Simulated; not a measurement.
# Bi2V2O8, PBE: a self-consistent calculation at fixed positions

Program: an electronic-structure code (development build), plane waves with its own PAW datasets. The cell is disordered. It was generated, and needn't be a real material.

## Input

Lengths are in Å, energies in eV and positions fractional. Keys for the starting density, mixing and convergence are left out.

```yaml
crystal:
  lattice:
    - [5.454478, -0.449954, -1.004435]
    - [-0.200182, 4.509582, 0.707451]
    - [0.582105, -1.059995, 6.356695]
  atoms:
    - { symbol: Bi, position: [0.283502, 0.3047, 0.446926] }
    - { symbol: Bi, position: [0.9901, 0.64678, 0.704125] }
    - { symbol: V, position: [0.747093, 0.144425, 0.291089] }
    - { symbol: V, position: [0.434417, 0.083801, 0.873507] }
    - { symbol: O, position: [0.083613, 0.801578, 0.340007] }
    - { symbol: O, position: [0.635769, 0.575731, 0.091343] }
    - { symbol: O, position: [0.571306, 0.607844, 0.800577] }
    - { symbol: O, position: [0.394056, 0.737532, 0.232514] }
    - { symbol: O, position: [0.596662, 0.741456, 0.52675] }
    - { symbol: O, position: [0.109096, 0.100938, 0.105969] }
    - { symbol: O, position: [0.978213, 0.605853, 0.081976] }
    - { symbol: O, position: [0.798362, 0.095099, 0.673257] }
kpoints:
  mp_grid: { grid: [4, 4, 3], shift: [0.5, 0.5, 0.5] }
magnetization:
  spin_polarized: false
scf:
  occupations: { method: fermi_dirac }
  lower_state_search: "off"
hamiltonian:
  pseudopotentials: { kind: paw }
  xc: pbe
basis:
  ecutwfc: 420
```

## Result

- Free energy: -35131.5981 eV per cell, -2927.6332 eV per atom (its zero depends on the PAW datasets)
- Energy extrapolated to zero smearing: -35131.3494 eV per cell
- Valence electrons: 104
- k-points at the start of the run: 24
- Spin: not polarised

Electrons near each atom are the smooth valence density's integral over a sphere (radii in Å: Bi 1.40, V 1.40, O 0.95). The spheres may overlap, only waves up to 11 Å⁻¹ are summed, and the values aren't ionic charges.

| Atom | Electrons |
|---|---|
| Bi 1 | 12.72 |
| Bi 2 | 12.62 |
| V 3 | 11.48 |
| V 4 | 11.49 |
| O 5 | 5.40 |
| O 6 | 5.30 |
| O 7 | 5.40 |
| O 8 | 5.34 |
| O 9 | 5.41 |
| O 10 | 5.37 |
| O 11 | 5.31 |
| O 12 | 5.44 |

Long-wave Fourier components of the smooth valence density, as its integral over the cell times exp(-iG·r), in electrons:

| h k l | d, Å | Re | Im |
|---|---|---|---|
| 0 0 1 | 6.450 | -5.20 | -3.28 |
| 1 0 0 | 5.484 | -2.08 | 1.60 |
| 0 1 0 | 4.516 | 1.81 | 3.27 |
| 1 0 -1 | 4.351 | 0.05 | 4.14 |
| 1 0 1 | 4.024 | -6.45 | -0.56 |
| 1 -1 0 | 3.780 | -0.18 | -5.20 |
| 0 1 -1 | 3.744 | 6.97 | 5.99 |
| 0 1 1 | 3.656 | -4.17 | -0.84 |
| 1 -1 -1 | 3.309 | -13.8 | -11.2 |
| 1 1 0 | 3.251 | -6.61 | 5.26 |
| 0 0 2 | 3.225 | -11.1 | 1.59 |
| 1 -1 1 | 3.215 | 4.37 | -13.0 |
| 1 1 -1 | 2.982 | 1.25 | 3.28 |
| 1 0 -2 | 2.881 | -13.7 | 4.68 |

This state isn't known to be the ground state.
